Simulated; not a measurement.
# SbO2, PBE: a self-consistent calculation at fixed positions

Program: an electronic-structure code (development build), plane waves with its own PAW datasets. The system is an isolated atom, molecule or cluster in a periodic box.

## Input

Lengths are in Å, energies in eV and positions fractional. Keys for the starting density, mixing and convergence are left out.

```yaml
crystal:
  lattice:
    - [14.516874, 0.0, 0.0]
    - [0.0, 14.516874, 0.0]
    - [0.0, 0.0, 14.516874]
  atoms:
    - { symbol: Sb, position: [0.5, 0.5, 0.5] }
    - { symbol: O, position: [0.609428524, 0.493175644, 0.429245755] }
    - { symbol: O, position: [0.390574862, 0.493175644, 0.570754245] }
kpoints:
  mp_grid: { grid: [1, 1, 1], shift: [0.0, 0.0, 0.0] }
magnetization:
  spin_polarized: true
scf:
  occupations: { method: fermi_dirac }
hamiltonian:
  pseudopotentials: { kind: paw }
  xc: pbe
basis:
  ecutwfc: 420
```

## Result

- Free energy: -7613.5971 eV per cell, -2537.8657 eV per atom (its zero depends on the PAW datasets)
- Energy extrapolated to zero smearing: -7613.5943 eV per cell
- Valence electrons: 27
- k-points at the start of the run: 1
- Spin: collinear
- Total spin moment of the cell: about -1.0 μB

Electrons near each atom are the smooth valence density's integral over a sphere (radii in Å: Sb 1.40, O 0.95). The spheres may overlap, only waves up to 11 Å⁻¹ are summed, and the values aren't ionic charges. The spin moments are the program's own, from other spheres that don't overlap.

| Atom | Electrons | Spin moment, μB |
|---|---|---|
| Sb 1 | 13.33 | -0.04 |
| O 2 | 5.46 | -0.33 |
| O 3 | 5.46 | -0.33 |

Long-wave Fourier components of the smooth valence density, as its integral over the cell times exp(-iG·r), in electrons:

| h k l | d, Å | Re | Im |
|---|---|---|---|
| 0 0 1 | 14.517 | -25.2 | 0.00 |
| 0 1 0 | 14.517 | -26.4 | -0.52 |
| 1 0 0 | 14.517 | -23.5 | 0.00 |
| 0 1 1 | 10.265 | 24.7 | 0.46 |
| 0 1 -1 | 10.265 | 24.7 | 0.46 |
| 1 0 1 | 10.265 | 25.5 | 0.00 |
| 1 0 -1 | 10.265 | 18.7 | 0.00 |
| 1 1 0 | 10.265 | 23.0 | 0.39 |
| 1 -1 0 | 10.265 | 23.0 | -0.39 |
| 1 1 1 | 8.381 | -25.0 | -0.49 |
| 1 1 -1 | 8.381 | -18.3 | -0.20 |
| 1 -1 1 | 8.381 | -25.0 | 0.49 |
| 1 -1 -1 | 8.381 | -18.3 | 0.20 |
| 0 0 2 | 7.258 | 20.4 | 0.00 |

This state isn't known to be the ground state.
